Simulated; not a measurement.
# O8Li6V2, r2SCAN: a self-consistent calculation at fixed positions

Program: an electronic-structure code (development build), plane waves with its own PAW datasets. The cell matches entry 1528868 of the Crystallography Open Database, at 1.012 times its volume per atom.

## Input

Lengths are in Å, energies in eV and positions fractional. Keys for the starting density, mixing and convergence are left out.

```yaml
crystal:
  lattice:
    - [6.35080204, 0.0, 0.0]
    - [0.0, 5.4674383, 0.0]
    - [0.0, 0.0, 4.96637358]
  atoms:
    - { symbol: O, position: [0.5, 0.1736, 0.8478] }
    - { symbol: O, position: [0.0, 0.8264, 0.3478] }
    - { symbol: O, position: [0.2239, 0.6804, 0.891] }
    - { symbol: O, position: [0.2761, 0.3196, 0.391] }
    - { symbol: O, position: [0.7761, 0.6804, 0.891] }
    - { symbol: O, position: [0.7239, 0.3196, 0.391] }
    - { symbol: Li, position: [0.5, 0.8326, 0.9848] }
    - { symbol: Li, position: [0.0, 0.1674, 0.4848] }
    - { symbol: V, position: [0.0, 0.82961, 0.0] }
    - { symbol: V, position: [0.5, 0.17039, 0.5] }
    - { symbol: O, position: [0.0, 0.1296, 0.8952] }
    - { symbol: O, position: [0.5, 0.8704, 0.3952] }
    - { symbol: Li, position: [0.247, 0.3315, 0.9872] }
    - { symbol: Li, position: [0.253, 0.6685, 0.4872] }
    - { symbol: Li, position: [0.753, 0.3315, 0.9872] }
    - { symbol: Li, position: [0.747, 0.6685, 0.4872] }
kpoints:
  mp_grid: { grid: [3, 4, 4], shift: [0.0, 0.5, 0.5] }
magnetization:
  spin_polarized: false
scf:
  occupations: { method: fermi_dirac, width: 0.0119 }
  lower_state_search: "off"
hamiltonian:
  pseudopotentials: { kind: paw }
  xc: r2scan
basis:
  ecutwfc: 500
```

## Result

- Free energy: -11633.6143 eV per cell, -727.1009 eV per atom (its zero depends on the PAW datasets)
- Energy extrapolated to zero smearing: -11633.6143 eV per cell
- Valence electrons: 92
- k-points at the start of the run: 8
- Spin: not polarised

Electrons near each atom are the smooth valence density's integral over a sphere (radii in Å: O 0.95, Li 1.40, V 1.40). The spheres may overlap, only waves up to 11 Å⁻¹ are summed, and the values aren't ionic charges.

| Atom | Electrons |
|---|---|
| O 1 | 5.77 |
| O 2 | 5.77 |
| O 3 | 5.76 |
| O 4 | 5.76 |
| O 5 | 5.76 |
| O 6 | 5.76 |
| Li 7 | 3.38 |
| Li 8 | 3.38 |
| V 9 | 14.64 |
| V 10 | 14.64 |
| O 11 | 5.76 |
| O 12 | 5.76 |
| Li 13 | 3.54 |
| Li 14 | 3.54 |
| Li 15 | 3.54 |
| Li 16 | 3.54 |

Long-wave Fourier components of the smooth valence density, as its integral over the cell times exp(-iG·r), in electrons:

| h k l | d, Å | Re | Im |
|---|---|---|---|
| 0 1 0 | 5.467 | 11.5 | 0.00 |
| 1 1 0 | 4.144 | 0.00 | 18.0 |
| 1 -1 0 | 4.144 | 0.00 | -18.0 |
| 1 0 1 | 3.912 | 19.8 | -0.38 |
| 1 0 -1 | 3.912 | 19.8 | 0.38 |
| 0 1 1 | 3.676 | 0.51 | 15.7 |
| 0 1 -1 | 3.676 | -0.51 | 15.7 |
| 1 1 1 | 3.182 | 7.73 | -0.65 |
| 1 1 -1 | 3.182 | 7.73 | 0.65 |
| 1 -1 1 | 3.182 | 7.73 | -0.65 |
| 1 -1 -1 | 3.182 | 7.73 | 0.65 |
| 2 0 0 | 3.175 | 13.9 | 0.00 |
| 2 1 0 | 2.746 | 29.3 | 0.00 |
| 2 -1 0 | 2.746 | 29.3 | 0.00 |

This state isn't known to be the ground state.
